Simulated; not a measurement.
# B2Pd6Nd2, PBE: a self-consistent calculation at fixed positions

Program: an electronic-structure code (development build), plane waves with its own PAW datasets. The cell is strained, with displaced atoms. It was generated, and needn't be a real material.

## Input

Lengths are in Å, energies in eV and positions fractional. Keys for the starting density, mixing and convergence are left out.

```yaml
crystal:
  lattice:
    - [8.424299, -0.011225, 0.048488]
    - [-0.005613, 4.237745, 0.038621]
    - [0.024244, 0.038621, 4.266338]
  atoms:
    - { symbol: B, position: [0.253524, 0.488138, 0.492277] }
    - { symbol: B, position: [0.74719, 0.506989, 0.493035] }
    - { symbol: Pd, position: [0.991524, 0.505635, 0.518604] }
    - { symbol: Pd, position: [0.503834, 0.503822, 0.495867] }
    - { symbol: Pd, position: [0.253391, 0.00701, 0.512961] }
    - { symbol: Pd, position: [0.746774, 0.00685, 0.498567] }
    - { symbol: Pd, position: [0.251528, 0.524822, 0.013099] }
    - { symbol: Pd, position: [0.745932, 0.494553, 0.000116] }
    - { symbol: Nd, position: [0.999791, 0.012077, 0.992627] }
    - { symbol: Nd, position: [0.501848, 0.01069, 0.011957] }
kpoints:
  mp_grid: { grid: [2, 4, 4], shift: [0.5, 0.5, 0.0] }
magnetization:
  spin_polarized: false
scf:
  occupations: { method: fermi_dirac }
  lower_state_search: "off"
hamiltonian:
  pseudopotentials: { kind: paw }
  xc: pbe
basis:
  ecutwfc: 420
```

## Result

- Free energy: -56812.3748 eV per cell, -5681.2375 eV per atom (its zero depends on the PAW datasets)
- Energy extrapolated to zero smearing: -56811.7343 eV per cell
- Valence electrons: 142
- k-points at the start of the run: 16
- Spin: not polarised

Electrons near each atom are the smooth valence density's integral over a sphere (radii in Å: B 1.15, Pd 1.40, Nd 1.40). The spheres may overlap, only waves up to 11 Å⁻¹ are summed, and the values aren't ionic charges.

| Atom | Electrons |
|---|---|
| B 1 | 3.19 |
| B 2 | 3.32 |
| Pd 3 | 17.56 |
| Pd 4 | 17.64 |
| Pd 5 | 17.57 |
| Pd 6 | 17.59 |
| Pd 7 | 17.56 |
| Pd 8 | 17.59 |
| Nd 9 | 11.63 |
| Nd 10 | 11.66 |

Long-wave Fourier components of the smooth valence density, as its integral over the cell times exp(-iG·r), in electrons:

| h k l | d, Å | Re | Im |
|---|---|---|---|
| 1 0 0 | 8.424 | -1.43 | 1.46 |
| 0 0 1 | 4.266 | -14.2 | 0.69 |
| 0 1 0 | 4.237 | -14.1 | -0.06 |
| 2 0 0 | 4.212 | -14.3 | 0.23 |
| 1 0 1 | 3.823 | 0.31 | 2.03 |
| 1 -1 0 | 3.790 | -2.32 | -1.20 |
| 1 0 -1 | 3.788 | 0.23 | -3.91 |
| 1 1 0 | 3.781 | 2.29 | -1.01 |
| 0 1 1 | 3.034 | -7.29 | 1.57 |
| 2 0 1 | 3.014 | -7.59 | -0.08 |
| 2 -1 0 | 2.991 | -7.53 | 0.15 |
| 2 1 0 | 2.983 | -7.70 | -1.02 |
| 2 0 -1 | 2.980 | -7.23 | -2.35 |
| 0 1 -1 | 2.979 | -7.61 | 0.15 |

This state isn't known to be the ground state.
